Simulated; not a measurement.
# VF5Cs2Tl, r2SCAN: a self-consistent calculation at fixed positions

Program: an electronic-structure code (development build), plane waves with its own PAW datasets. The cell is a crystal's, with a point defect. It was generated, and needn't be a real material.

## Input

Lengths are in Å, energies in eV and positions fractional. Keys for the starting density, mixing and convergence are left out.

```yaml
crystal:
  lattice:
    - [-0.006956, 4.430126, 4.560953]
    - [4.420094, 0.015706, 4.538291]
    - [4.466636, 4.454006, -0.030837]
  atoms:
    - { symbol: V, position: [0.98548, 0.019962, 0.991011], spin: 2.0 }
    - { symbol: F, position: [0.794151, 0.225398, 0.218784] }
    - { symbol: F, position: [0.204197, 0.791009, 0.791377] }
    - { symbol: F, position: [0.795443, 0.201567, 0.802318] }
    - { symbol: F, position: [0.216214, 0.220259, 0.777402] }
    - { symbol: F, position: [0.806047, 0.769128, 0.23089] }
    - { symbol: Cs, position: [0.244373, 0.245724, 0.229846] }
    - { symbol: Cs, position: [0.737195, 0.774721, 0.733273] }
    - { symbol: Tl, position: [0.492324, 0.513177, 0.494197] }
kpoints:
  mp_grid: { grid: [4, 4, 4], shift: [0.0, 0.5, 0.0] }
magnetization:
  spin_polarized: true
scf:
  occupations: { method: fermi_dirac }
hamiltonian:
  pseudopotentials: { kind: paw }
  xc: r2scan
total_charge: 1
basis:
  ecutwfc: 500
```

## Result

- Free energy: -29813.1216 eV per cell, -3312.5691 eV per atom (its zero depends on the PAW datasets)
- Energy extrapolated to zero smearing: -29813.1191 eV per cell
- Valence electrons: 78
- k-points at the start of the run: 32
- Spin: collinear
- Total spin moment of the cell: about 2.0 μB

Electrons near each atom are the smooth valence density's integral over a sphere (radii in Å: V 1.40, F 0.96, Cs 1.40, Tl 1.40). The spheres may overlap, only waves up to 11 Å⁻¹ are summed, and the values aren't ionic charges. The spin moments are the program's own, from other spheres that don't overlap.

| Atom | Electrons | Spin moment, μB |
|---|---|---|
| V 1 | 13.32 | 1.32 |
| F 2 | 6.74 | 0.01 |
| F 3 | 6.74 | 0.01 |
| F 4 | 6.82 | 0.03 |
| F 5 | 6.73 | 0.01 |
| F 6 | 6.72 | 0.01 |
| Cs 7 | 6.66 | 0.00 |
| Cs 8 | 6.66 | 0.00 |
| Tl 9 | 11.13 | 0.00 |

Long-wave Fourier components of the smooth valence density, as its integral over the cell times exp(-iG·r), in electrons:

| h k l | d, Å | Re | Im |
|---|---|---|---|
| 0 0 1 | 5.213 | 7.59 | 6.35 |
| 1 0 0 | 5.175 | 9.35 | 6.54 |
| 1 1 1 | 5.166 | 7.27 | 6.01 |
| 0 1 0 | 5.141 | 8.18 | -6.89 |
| 1 1 0 | 4.565 | 16.3 | -0.65 |
| 0 1 1 | 4.447 | 16.5 | -0.76 |
| 1 0 1 | 4.434 | 29.3 | 2.71 |
| 1 0 -1 | 3.204 | 7.90 | 0.33 |
| 0 1 -1 | 3.183 | 18.3 | -7.97 |
| 2 1 1 | 3.178 | 19.5 | 6.19 |
| 1 2 1 | 3.166 | 7.06 | 0.48 |
| 1 1 2 | 3.154 | 18.4 | 6.07 |
| 1 -1 0 | 3.126 | 18.4 | 5.08 |
| 1 1 -1 | 2.751 | 0.75 | -5.21 |

This state isn't known to be the ground state.
